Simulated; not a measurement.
# Ca4Bi2, r2SCAN with spin-orbit coupling: a self-consistent calculation at fixed positions

Program: an electronic-structure code (development build), plane waves with its own PAW datasets. The cell is strained, with displaced atoms. It was generated, and needn't be a real material.

## Input

Lengths are in Å, energies in eV and positions fractional. Keys for the starting density, mixing and convergence are left out.

```yaml
crystal:
  lattice:
    - [0.004006, 4.742988, 0.005651]
    - [4.820152, 0.004006, -0.061224]
    - [2.519351, 2.363596, -8.423755]
  atoms:
    - { symbol: Ca, position: [0.433212, 0.026868, 0.011949] }
    - { symbol: Ca, position: [0.975053, 0.521365, 0.001487] }
    - { symbol: Ca, position: [0.338806, 0.27451, 0.335738] }
    - { symbol: Ca, position: [0.684239, 0.731288, 0.658929] }
    - { symbol: Bi, position: [0.223892, 0.154616, 0.680347] }
    - { symbol: Bi, position: [0.864824, 0.839499, 0.262222] }
kpoints:
  mp_grid: { grid: [4, 4, 2], shift: [0.5, 0.0, 0.0] }
magnetization:
  noncollinear: true
  spin_orbit: true
scf:
  occupations: { method: fermi_dirac }
hamiltonian:
  pseudopotentials: { kind: paw_fr }
  xc: r2scan
basis:
  ecutwfc: 500
```

## Result

- Free energy: -32043.6332 eV per cell, -5340.6055 eV per atom (its zero depends on the PAW datasets)
- Energy extrapolated to zero smearing: -32043.6216 eV per cell
- Valence electrons: 70
- k-points at the start of the run: 16
- Spin: spinor wavefunctions, with every site's spin moment under 0.01 μB

Electrons near each atom are the smooth valence density's integral over a sphere (radii in Å: Ca 1.40, Bi 1.40). The spheres may overlap, only waves up to 11 Å⁻¹ are summed, and the values aren't ionic charges.

| Atom | Electrons |
|---|---|
| Ca 1 | 8.48 |
| Ca 2 | 8.44 |
| Ca 3 | 8.41 |
| Ca 4 | 8.37 |
| Bi 5 | 13.09 |
| Bi 6 | 13.11 |

Long-wave Fourier components of the smooth valence density, as its integral over the cell times exp(-iG·r), in electrons:

| h k l | d, Å | Re | Im |
|---|---|---|---|
| 0 0 1 | 8.394 | 1.69 | -2.16 |
| 0 1 1 | 4.663 | 3.26 | 2.36 |
| 0 1 0 | 4.601 | 10.3 | 0.02 |
| 1 0 0 | 4.567 | 2.81 | -4.08 |
| 1 0 1 | 4.561 | 9.96 | -2.71 |
| 0 0 2 | 4.197 | -9.58 | -8.04 |
| 0 1 2 | 3.699 | -4.27 | -7.28 |
| 1 0 -1 | 3.623 | -3.64 | 5.22 |
| 1 0 2 | 3.614 | -2.81 | -2.65 |
| 0 1 -1 | 3.606 | -6.33 | 2.73 |
| 1 1 1 | 3.383 | 16.5 | -3.35 |
| 1 -1 0 | 3.377 | 17.7 | -10.9 |
| 1 1 2 | 3.156 | -12.7 | -0.46 |
| 1 -1 -1 | 3.155 | -18.0 | -2.11 |

This state isn't known to be the ground state.
